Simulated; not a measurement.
# I4Zn4In4, a composed functional: a self-consistent calculation at fixed positions

Program: an electronic-structure code (development build), plane waves with its own PAW datasets. The cell is a known structure type with other elements put in, at an estimated volume. It was generated, and needn't be a real material.

## Input

Lengths are in Å, energies in eV and positions fractional. Keys for the starting density, mixing and convergence are left out.

```yaml
crystal:
  lattice:
    - [-5.207652, 0.0, 4.386868]
    - [5.207652, 0.0, 4.386868]
    - [0.0, 6.348151, 4.386868]
  atoms:
    - { symbol: I, position: [0.7382, 0.9882, 0.5236] }
    - { symbol: I, position: [0.0118, 0.2618, 0.9764] }
    - { symbol: I, position: [0.2618, 0.0118, 0.4764] }
    - { symbol: I, position: [0.9882, 0.7382, 0.0236] }
    - { symbol: Zn, position: [0.5, 0.5, 0.0] }
    - { symbol: Zn, position: [0.0, 0.5, 0.5] }
    - { symbol: Zn, position: [0.5, 0.5, 0.5] }
    - { symbol: Zn, position: [0.5, 0.0, 0.0] }
    - { symbol: In, position: [0.6742, 0.3258, 0.25] }
    - { symbol: In, position: [0.0758, 0.9242, 0.25] }
    - { symbol: In, position: [0.3258, 0.6742, 0.75] }
    - { symbol: In, position: [0.9242, 0.0758, 0.75] }
kpoints:
  mp_grid: { grid: [3, 3, 3], shift: [0.5, 0.5, 0.0] }
magnetization:
  spin_polarized: false
scf:
  occupations: { method: fermi_dirac }
  lower_state_search: "off"
hamiltonian:
  pseudopotentials: { kind: paw }
  xc: { exchange: r2scan, correlation: pbe }
basis:
  ecutwfc: 500
```

## Result

- Free energy: -65845.1167 eV per cell, -5487.0931 eV per atom (its zero depends on the PAW datasets)
- Energy extrapolated to zero smearing: -65845.0300 eV per cell
- Valence electrons: 168
- k-points at the start of the run: 8
- Spin: not polarised

Electrons near each atom are the smooth valence density's integral over a sphere (radii in Å: I 1.40, Zn 1.40, In 1.40). The spheres may overlap, only waves up to 11 Å⁻¹ are summed, and the values aren't ionic charges.

| Atom | Electrons |
|---|---|
| I 1 | 15.39 |
| I 2 | 15.39 |
| I 3 | 15.39 |
| I 4 | 15.39 |
| Zn 5 | 11.07 |
| Zn 6 | 11.07 |
| Zn 7 | 11.07 |
| Zn 8 | 11.07 |
| In 9 | 11.77 |
| In 10 | 11.77 |
| In 11 | 11.77 |
| In 12 | 11.77 |

Long-wave Fourier components of the smooth valence density, as its integral over the cell times exp(-iG·r), in electrons:

| h k l | d, Å | Re | Im |
|---|---|---|---|
| 0 1 0 | 5.933 | 14.7 | 0.00 |
| 0 1 1 | 5.933 | -14.7 | 0.00 |
| 1 0 0 | 5.933 | 14.7 | 0.00 |
| 1 0 1 | 5.933 | 14.7 | 0.00 |
| 1 -1 1 | 4.026 | -37.9 | 0.00 |
| 1 -1 -1 | 4.026 | 37.9 | 0.00 |
| 1 1 0 | 3.609 | 28.2 | 0.00 |
| 1 1 2 | 3.609 | -28.2 | 0.00 |
| 0 1 2 | 3.580 | 1.78 | 0.00 |
| 0 1 -1 | 3.580 | -1.78 | 0.00 |
| 1 0 2 | 3.580 | 1.78 | 0.00 |
| 1 0 -1 | 3.580 | 1.78 | 0.00 |
| 0 2 1 | 3.355 | -17.1 | 0.00 |
| 2 0 1 | 3.355 | 17.1 | 0.00 |

This state isn't known to be the ground state.
